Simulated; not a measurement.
# PLa, PBE: a self-consistent calculation at fixed positions

Program: an electronic-structure code (development build), plane waves with its own PAW datasets. The cell matches entry 1538844 of the Crystallography Open Database, at 1.014 times its volume per atom.

## Input

Lengths are in Å, energies in eV and positions fractional. Keys for the starting density, mixing and convergence are left out.

```yaml
crystal:
  lattice:
    - [0.0, 3.026986, 3.026986]
    - [3.026986, 0.0, 3.026986]
    - [3.026986, 3.026986, 0.0]
  atoms:
    - { symbol: P, position: [0.5, 0.5, 0.5] }
    - { symbol: La, position: [0.0, 0.0, 0.0] }
kpoints:
  mp_grid: { grid: [5, 5, 5], shift: [0.0, 0.0, 0.0] }
magnetization:
  spin_polarized: false
scf:
  occupations: { method: fermi_dirac }
  lower_state_search: "off"
hamiltonian:
  pseudopotentials: { kind: paw }
  xc: pbe
basis:
  ecutwfc: 420
```

## Result

- Free energy: -7008.9479 eV per cell, -3504.4740 eV per atom (its zero depends on the PAW datasets)
- Energy extrapolated to zero smearing: -7008.9384 eV per cell
- Valence electrons: 16
- k-points at the start of the run: 10
- Spin: not polarised

Electrons near each atom are the smooth valence density's integral over a sphere (radii in Å: P 1.39, La 1.40). The spheres may overlap, only waves up to 11 Å⁻¹ are summed, and the values aren't ionic charges.

| Atom | Electrons |
|---|---|
| P 1 | 4.52 |
| La 2 | 8.17 |

Long-wave Fourier components of the smooth valence density, as its integral over the cell times exp(-iG·r), in electrons:

| h k l | d, Å | Re | Im |
|---|---|---|---|
| 0 0 1 | 3.495 | 2.55 | 0.00 |
| 0 1 0 | 3.495 | 2.55 | 0.00 |
| 1 0 0 | 3.495 | 2.55 | 0.00 |
| 1 1 1 | 3.495 | 2.55 | 0.00 |
| 0 1 1 | 3.027 | 5.94 | 0.00 |
| 1 0 1 | 3.027 | 5.94 | 0.00 |
| 1 1 0 | 3.027 | 5.94 | 0.00 |
| 0 1 -1 | 2.140 | 2.29 | 0.00 |
| 1 0 -1 | 2.140 | 2.29 | 0.00 |
| 1 1 2 | 2.140 | 2.29 | 0.00 |
| 1 2 1 | 2.140 | 2.29 | 0.00 |
| 1 -1 0 | 2.140 | 2.29 | 0.00 |
| 2 1 1 | 2.140 | 2.29 | 0.00 |
| 0 1 2 | 1.825 | 0.94 | 0.00 |

This state isn't known to be the ground state.
